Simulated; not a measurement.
# Bi3Er3As2Rh2La2, r2SCAN: a self-consistent calculation at fixed positions

Program: an electronic-structure code (development build), plane waves with its own PAW datasets. The cell is a stack of two films. It was generated, and needn't be a real material.

## Input

Lengths are in Å, energies in eV and positions fractional. Keys for the starting density, mixing and convergence are left out.

```yaml
crystal:
  lattice:
    - [4.168843, -0.036594, -0.028481]
    - [-0.036594, 4.186009, 0.029853]
    - [-0.114608, 0.120129, 16.358863]
  atoms:
    - { symbol: Bi, position: [0.444038, 0.086718, 0.088042] }
    - { symbol: Bi, position: [0.977306, 0.498956, 0.279638] }
    - { symbol: Bi, position: [0.483624, 0.084954, 0.474051] }
    - { symbol: Er, position: [0.981305, 0.608729, 0.093814] }
    - { symbol: Er, position: [0.474307, 0.115514, 0.281959] }
    - { symbol: Er, position: [0.933958, 0.560351, 0.470296] }
    - { symbol: As, position: [0.406857, 0.69478, 0.751135] }
    - { symbol: As, position: [0.41228, 0.21713, 0.962492] }
    - { symbol: Rh, position: [0.422724, 0.703595, 0.612589] }
    - { symbol: Rh, position: [0.410386, 0.213397, 0.8289] }
    - { symbol: La, position: [0.925638, 0.174716, 0.69174] }
    - { symbol: La, position: [0.908464, 0.683673, 0.888615] }
kpoints:
  mp_grid: { grid: [4, 4, 2], shift: [0.0, 0.0, 0.0] }
magnetization:
  spin_polarized: false
scf:
  occupations: { method: fermi_dirac }
  lower_state_search: standard
hamiltonian:
  pseudopotentials: { kind: paw }
  xc: r2scan
basis:
  ecutwfc: 500
```

## Result

- Free energy: -108617.1413 eV per cell, -9051.4284 eV per atom (its zero depends on the PAW datasets)
- Energy extrapolated to zero smearing: -108616.5536 eV per cell
- Valence electrons: 197
- k-points at the start of the run: 20
- Spin: not polarised

Electrons near each atom are the smooth valence density's integral over a sphere (radii in Å: Bi 1.40, Er 1.40, As 1.40, Rh 1.40, La 1.40). The spheres may overlap, only waves up to 11 Å⁻¹ are summed, and the values aren't ionic charges.

| Atom | Electrons |
|---|---|
| Bi 1 | 13.56 |
| Bi 2 | 13.30 |
| Bi 3 | 13.20 |
| Er 4 | 20.17 |
| Er 5 | 20.20 |
| Er 6 | 20.10 |
| As 7 | 14.71 |
| As 8 | 15.04 |
| Rh 9 | 16.41 |
| Rh 10 | 16.80 |
| La 11 | 8.25 |
| La 12 | 8.31 |

Long-wave Fourier components of the smooth valence density, as its integral over the cell times exp(-iG·r), in electrons:

| h k l | d, Å | Re | Im |
|---|---|---|---|
| 0 0 1 | 16.357 | 1.69 | -1.18 |
| 0 0 2 | 8.178 | 1.09 | 0.88 |
| 0 0 3 | 5.452 | -8.71 | -10.6 |
| 0 1 0 | 4.185 | -11.2 | -5.62 |
| 1 0 0 | 4.168 | -26.6 | -17.1 |
| 0 0 4 | 4.089 | 17.9 | -20.5 |
| 0 1 1 | 4.069 | -5.30 | -15.4 |
| 1 0 -1 | 4.052 | -14.9 | 10.5 |
| 0 1 -1 | 4.041 | 18.0 | -14.7 |
| 1 0 1 | 4.026 | 10.4 | -30.5 |
| 0 1 2 | 3.748 | 19.8 | 10.9 |
| 1 0 -2 | 3.734 | 16.4 | 16.5 |
| 0 1 -2 | 3.704 | -35.6 | -0.81 |
| 1 0 2 | 3.693 | 13.4 | -0.56 |

This state isn't known to be the ground state.
